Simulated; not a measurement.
# PdCs2I5, PBE: a self-consistent calculation at fixed positions

Program: an electronic-structure code (development build), plane waves with its own PAW datasets. The cell is a crystal's, with a point defect. It was generated, and needn't be a real material.

## Input

Lengths are in Å, energies in eV and positions fractional. Keys for the starting density, mixing and convergence are left out.

```yaml
crystal:
  lattice:
    - [-0.00577, 5.64704, 5.621274]
    - [5.665724, -0.045446, 5.66095]
    - [5.583111, 5.604103, 0.037167]
  atoms:
    - { symbol: Pd, position: [0.994424, 0.007073, 0.009179] }
    - { symbol: Cs, position: [0.240955, 0.255859, 0.264237] }
    - { symbol: Cs, position: [0.768654, 0.742075, 0.764548] }
    - { symbol: I, position: [0.758678, 0.21657, 0.237017] }
    - { symbol: I, position: [0.200983, 0.775169, 0.762506] }
    - { symbol: I, position: [0.766461, 0.226038, 0.756961] }
    - { symbol: I, position: [0.232281, 0.209142, 0.763063] }
    - { symbol: I, position: [0.769279, 0.746888, 0.231708] }
kpoints:
  mp_grid: { grid: [3, 3, 3], shift: [0.0, 0.0, 0.0] }
magnetization:
  spin_polarized: false
scf:
  occupations: { method: cold, width: 0.0698 }
  lower_state_search: "off"
hamiltonian:
  pseudopotentials: { kind: paw }
  xc: pbe
basis:
  ecutwfc: 420
```

## Result

- Free energy: -55884.9003 eV per cell, -6985.6125 eV per atom (its zero depends on the PAW datasets)
- Energy extrapolated to zero smearing: -55884.8989 eV per cell
- Valence electrons: 121
- k-points at the start of the run: 14
- Spin: not polarised

Electrons near each atom are the smooth valence density's integral over a sphere (radii in Å: Pd 1.40, Cs 1.40, I 1.40). The spheres may overlap, only waves up to 11 Å⁻¹ are summed, and the values aren't ionic charges.

| Atom | Electrons |
|---|---|
| Pd 1 | 17.44 |
| Cs 2 | 6.69 |
| Cs 3 | 6.69 |
| I 4 | 15.17 |
| I 5 | 15.11 |
| I 6 | 15.07 |
| I 7 | 15.16 |
| I 8 | 15.10 |

Long-wave Fourier components of the smooth valence density, as its integral over the cell times exp(-iG·r), in electrons:

| h k l | d, Å | Re | Im |
|---|---|---|---|
| 0 1 0 | 6.569 | 26.9 | -15.0 |
| 1 0 0 | 6.507 | 27.8 | 16.2 |
| 1 1 1 | 6.498 | 22.0 | 15.1 |
| 0 0 1 | 6.441 | 22.2 | 14.2 |
| 1 0 1 | 5.648 | 46.3 | 7.22 |
| 0 1 1 | 5.626 | 17.9 | 4.63 |
| 1 1 0 | 5.622 | 18.1 | 1.46 |
| 1 -1 0 | 4.018 | 12.5 | -1.98 |
| 1 2 1 | 4.004 | -11.4 | -11.8 |
| 0 1 -1 | 3.985 | 11.4 | -3.66 |
| 2 1 1 | 3.984 | 10.4 | 2.79 |
| 1 1 2 | 3.955 | 10.4 | -2.85 |
| 1 0 -1 | 3.950 | -12.7 | -1.37 |
| 1 -1 1 | 3.422 | 18.9 | -10.3 |

This state isn't known to be the ground state.
